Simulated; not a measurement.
# F6NaMnCs2, r2SCAN +U: a self-consistent calculation at fixed positions

Program: an electronic-structure code (development build), plane waves with its own PAW datasets. The cell matches entry 1535062 of the Crystallography Open Database, at 1.031 times its volume per atom.

## Input

Lengths are in Å, energies in eV and positions fractional. Keys for the starting density, mixing and convergence are left out.

```yaml
crystal:
  lattice:
    - [0.0, 4.426053, 4.426053]
    - [4.426053, 0.0, 4.426053]
    - [4.426053, 4.426053, 0.0]
  atoms:
    - { symbol: F, position: [0.785, 0.215, 0.215] }
    - { symbol: F, position: [0.215, 0.785, 0.215] }
    - { symbol: F, position: [0.215, 0.785, 0.785] }
    - { symbol: F, position: [0.785, 0.215, 0.785] }
    - { symbol: F, position: [0.215, 0.215, 0.785] }
    - { symbol: F, position: [0.785, 0.785, 0.215] }
    - { symbol: Na, position: [0.5, 0.5, 0.5] }
    - { symbol: Mn, position: [0.0, 0.0, 0.0] }
    - { symbol: Cs, position: [0.25, 0.25, 0.25] }
    - { symbol: Cs, position: [0.75, 0.75, 0.75] }
kpoints:
  mp_grid: { grid: [4, 4, 4], shift: [0.0, 0.0, 0.0] }
magnetization:
  spin_polarized: false
scf:
  occupations: { method: fermi_dirac }
  lower_state_search: "off"
hamiltonian:
  pseudopotentials: { kind: paw }
  xc: r2scan
  hubbard:
    projectors: all-electron-ortho-atomic
    sites: [{ species: Mn, l: d, u_eff: 1.4 }]
basis:
  ecutwfc: 500
```

## Result

- Free energy: -21631.9331 eV per cell, -2163.1933 eV per atom (its zero depends on the PAW datasets)
- Energy extrapolated to zero smearing: -21631.7435 eV per cell
- Valence electrons: 84
- k-points at the start of the run: 8
- Spin: not polarised

Electrons near each atom are the smooth valence density's integral over a sphere (radii in Å: F 0.96, Na 1.40, Mn 1.40, Cs 1.40). The spheres may overlap, only waves up to 11 Å⁻¹ are summed, and the values aren't ionic charges.

| Atom | Electrons |
|---|---|
| F 1 | 6.74 |
| F 2 | 6.74 |
| F 3 | 6.74 |
| F 4 | 6.74 |
| F 5 | 6.74 |
| F 6 | 6.74 |
| Na 7 | 8.17 |
| Mn 8 | 15.48 |
| Cs 9 | 6.69 |
| Cs 10 | 6.69 |

Eigenvalues of the Hubbard occupation matrices (for one spin):

- Mn 8 3d: 0.21 0.21 0.72 0.72 0.72

Long-wave Fourier components of the smooth valence density, as its integral over the cell times exp(-iG·r), in electrons:

| h k l | d, Å | Re | Im |
|---|---|---|---|
| 0 0 1 | 5.111 | 13.5 | 0.00 |
| 0 1 0 | 5.111 | 13.5 | 0.00 |
| 1 0 0 | 5.111 | 13.5 | 0.00 |
| 1 1 1 | 5.111 | 13.5 | 0.00 |
| 0 1 1 | 4.426 | 23.1 | 0.00 |
| 1 0 1 | 4.426 | 23.1 | 0.00 |
| 1 1 0 | 4.426 | 23.1 | 0.00 |
| 0 1 -1 | 3.130 | 14.5 | 0.00 |
| 1 0 -1 | 3.130 | 14.5 | 0.00 |
| 1 1 2 | 3.130 | 14.5 | 0.00 |
| 1 2 1 | 3.130 | 14.5 | 0.00 |
| 1 -1 0 | 3.130 | 14.5 | 0.00 |
| 2 1 1 | 3.130 | 14.5 | 0.00 |
| 0 1 2 | 2.669 | 1.32 | 0.00 |

A later search on this cell and these settings reached a state 35 meV per atom lower, so the state above isn't the ground state.
